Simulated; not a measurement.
# Sb4Pr2Pd2, a composed functional: a self-consistent calculation at fixed positions

Program: an electronic-structure code (development build), plane waves with its own PAW datasets. The cell is strained, with displaced atoms. It was generated, and needn't be a real material.

## Input

Lengths are in Å, energies in eV and positions fractional. Keys for the starting density, mixing and convergence are left out.

```yaml
crystal:
  lattice:
    - [4.472937, 0.002019, -0.00116]
    - [0.002019, 4.471054, -0.000777]
    - [-0.002544, -0.001705, 9.804389]
  atoms:
    - { symbol: Sb, position: [0.707841, 0.22042, 0.49986] }
    - { symbol: Sb, position: [0.227166, 0.78372, 0.498785] }
    - { symbol: Sb, position: [0.268119, 0.198745, 0.63628] }
    - { symbol: Sb, position: [0.751171, 0.770005, 0.33916] }
    - { symbol: Pr, position: [0.263754, 0.211671, 0.269622], spin: 2.0 }
    - { symbol: Pr, position: [0.759899, 0.701302, 0.75053], spin: 2.0 }
    - { symbol: Pd, position: [0.745786, 0.249608, 0.00924], spin: 1.0 }
    - { symbol: Pd, position: [0.260364, 0.757649, 0.999467], spin: 1.0 }
kpoints:
  mp_grid: { grid: [4, 4, 2], shift: [0.0, 0.0, 0.5] }
magnetization:
  spin_polarized: true
scf:
  occupations: { method: gaussian, width: 0.299 }
hamiltonian:
  pseudopotentials: { kind: paw }
  xc: { exchange: r2scan, correlation: pbesol }
basis:
  ecutwfc: 500
```

## Result

- Free energy: -53932.8277 eV per cell, -6741.6035 eV per atom (its zero depends on the PAW datasets)
- Energy extrapolated to zero smearing: -53932.6245 eV per cell
- Valence electrons: 122
- k-points at the start of the run: 16
- Spin: collinear
- Total spin moment of the cell: about 5.1 μB

Electrons near each atom are the smooth valence density's integral over a sphere (radii in Å: Sb 1.40, Pr 1.40, Pd 1.40). The spheres may overlap, only waves up to 11 Å⁻¹ are summed, and the values aren't ionic charges. The spin moments are the program's own, from other spheres that don't overlap.

| Atom | Electrons | Spin moment, μB |
|---|---|---|
| Sb 1 | 13.76 | 0.00 |
| Sb 2 | 13.81 | 0.00 |
| Sb 3 | 13.76 | 0.01 |
| Sb 4 | 13.48 | 0.01 |
| Pr 5 | 10.59 | 2.27 |
| Pr 6 | 10.48 | 2.44 |
| Pd 7 | 17.03 | -0.06 |
| Pd 8 | 17.03 | -0.05 |

Long-wave Fourier components of the smooth valence density, as its integral over the cell times exp(-iG·r), in electrons:

| h k l | d, Å | Re | Im |
|---|---|---|---|
| 0 0 1 | 9.804 | -11.8 | -2.30 |
| 0 0 2 | 4.902 | 29.6 | -0.21 |
| 1 0 0 | 4.473 | -4.18 | -0.17 |
| 0 1 0 | 4.471 | 9.90 | 0.27 |
| 1 0 -1 | 4.070 | -1.72 | 2.38 |
| 1 0 1 | 4.069 | 3.47 | 2.78 |
| 0 1 -1 | 4.069 | -7.96 | 4.95 |
| 0 1 1 | 4.067 | -5.77 | -0.82 |
| 1 0 -2 | 3.305 | 12.6 | -4.36 |
| 0 1 -2 | 3.304 | 21.4 | -1.50 |
| 1 0 2 | 3.303 | -16.7 | -2.37 |
| 0 1 2 | 3.303 | -13.7 | -4.37 |
| 0 0 3 | 3.268 | 25.6 | 1.52 |
| 1 1 0 | 3.164 | 11.6 | -0.72 |

This state isn't known to be the ground state. An open f shell has many self-consistent states, and a run often ends in a higher one.
